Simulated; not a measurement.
# Cu4K4O8, PBE: a self-consistent calculation at fixed positions

Program: an electronic-structure code (development build), plane waves with its own PAW datasets. The cell is a known structure type with other elements put in, at an estimated volume. It was generated, and needn't be a real material.

## Input

Lengths are in Å, energies in eV and positions fractional. Keys for the starting density, mixing and convergence are left out.

```yaml
crystal:
  lattice:
    - [3.85951538, 3.85951538, 7.71903075]
    - [7.71903075, 3.85951538, 3.85951538]
    - [3.85951538, 7.71903075, 3.85951538]
  atoms:
    - { symbol: Cu, position: [0.0625, 0.0625, 0.0625] }
    - { symbol: Cu, position: [0.5625, 0.5625, 0.5625] }
    - { symbol: Cu, position: [0.4375, 0.4375, 0.4375] }
    - { symbol: Cu, position: [0.9375, 0.9375, 0.9375] }
    - { symbol: K, position: [0.1875, 0.1875, 0.1875] }
    - { symbol: K, position: [0.6875, 0.6875, 0.6875] }
    - { symbol: K, position: [0.3125, 0.3125, 0.3125] }
    - { symbol: K, position: [0.8125, 0.8125, 0.8125] }
    - { symbol: O, position: [0.0, 0.0, 0.0] }
    - { symbol: O, position: [0.5, 0.5, 0.5] }
    - { symbol: O, position: [0.25, 0.75, 0.25] }
    - { symbol: O, position: [0.75, 0.25, 0.75] }
    - { symbol: O, position: [0.25, 0.75, 0.75] }
    - { symbol: O, position: [0.75, 0.25, 0.25] }
    - { symbol: O, position: [0.25, 0.25, 0.75] }
    - { symbol: O, position: [0.75, 0.75, 0.25] }
kpoints:
  mp_grid: { grid: [4, 4, 4], shift: [0.0, 0.0, 0.0] }
magnetization:
  spin_polarized: true
scf:
  occupations: { method: fermi_dirac }
hamiltonian:
  pseudopotentials: { kind: paw }
  xc: pbe
basis:
  ecutwfc: 420
```

## Result

- Free energy: -37177.4804 eV per cell, -2323.5925 eV per atom (its zero depends on the PAW datasets)
- Energy extrapolated to zero smearing: -37177.3788 eV per cell
- Valence electrons: 160
- k-points at the start of the run: 13
- Spin: collinear, with every site's spin moment under 0.01 μB

Electrons near each atom are the smooth valence density's integral over a sphere (radii in Å: Cu 1.40, K 1.40, O 0.95). The spheres may overlap, only waves up to 11 Å⁻¹ are summed, and the values aren't ionic charges.

| Atom | Electrons |
|---|---|
| Cu 1 | 21.71 |
| Cu 2 | 21.71 |
| Cu 3 | 21.71 |
| Cu 4 | 21.71 |
| K 5 | 7.77 |
| K 6 | 7.77 |
| K 7 | 7.77 |
| K 8 | 7.77 |
| O 9 | 5.86 |
| O 10 | 5.86 |
| O 11 | 5.86 |
| O 12 | 5.86 |
| O 13 | 5.86 |
| O 14 | 5.86 |
| O 15 | 5.86 |
| O 16 | 5.86 |

Long-wave Fourier components of the smooth valence density, as the integral over the cell of the density times exp(-iG·r), in electrons:

| h k l | d, Å | Re | Im |
|---|---|---|---|
| 2 2 2 | 4.457 | -49.4 | 0.00 |
| 0 1 1 | 4.457 | 49.4 | 0.00 |
| 1 0 1 | 4.457 | 49.4 | 0.00 |
| 1 1 0 | 4.457 | 49.4 | 0.00 |
| 3 2 3 | 2.729 | -73.0 | 0.00 |
| 3 3 2 | 2.729 | -73.0 | 0.00 |
| 2 3 3 | 2.729 | -73.0 | 0.00 |
| 1 0 -1 | 2.729 | 73.0 | 0.00 |
| 1 -1 0 | 2.729 | 73.0 | 0.00 |
| 0 1 -1 | 2.729 | 73.0 | 0.00 |
| 3 3 4 | 2.327 | -10.1 | 0.00 |
| 4 3 3 | 2.327 | -10.1 | 0.00 |
| 3 4 3 | 2.327 | -10.1 | 0.00 |
| 1 3 2 | 2.327 | -10.1 | 0.00 |

This state isn't known to be the ground state.
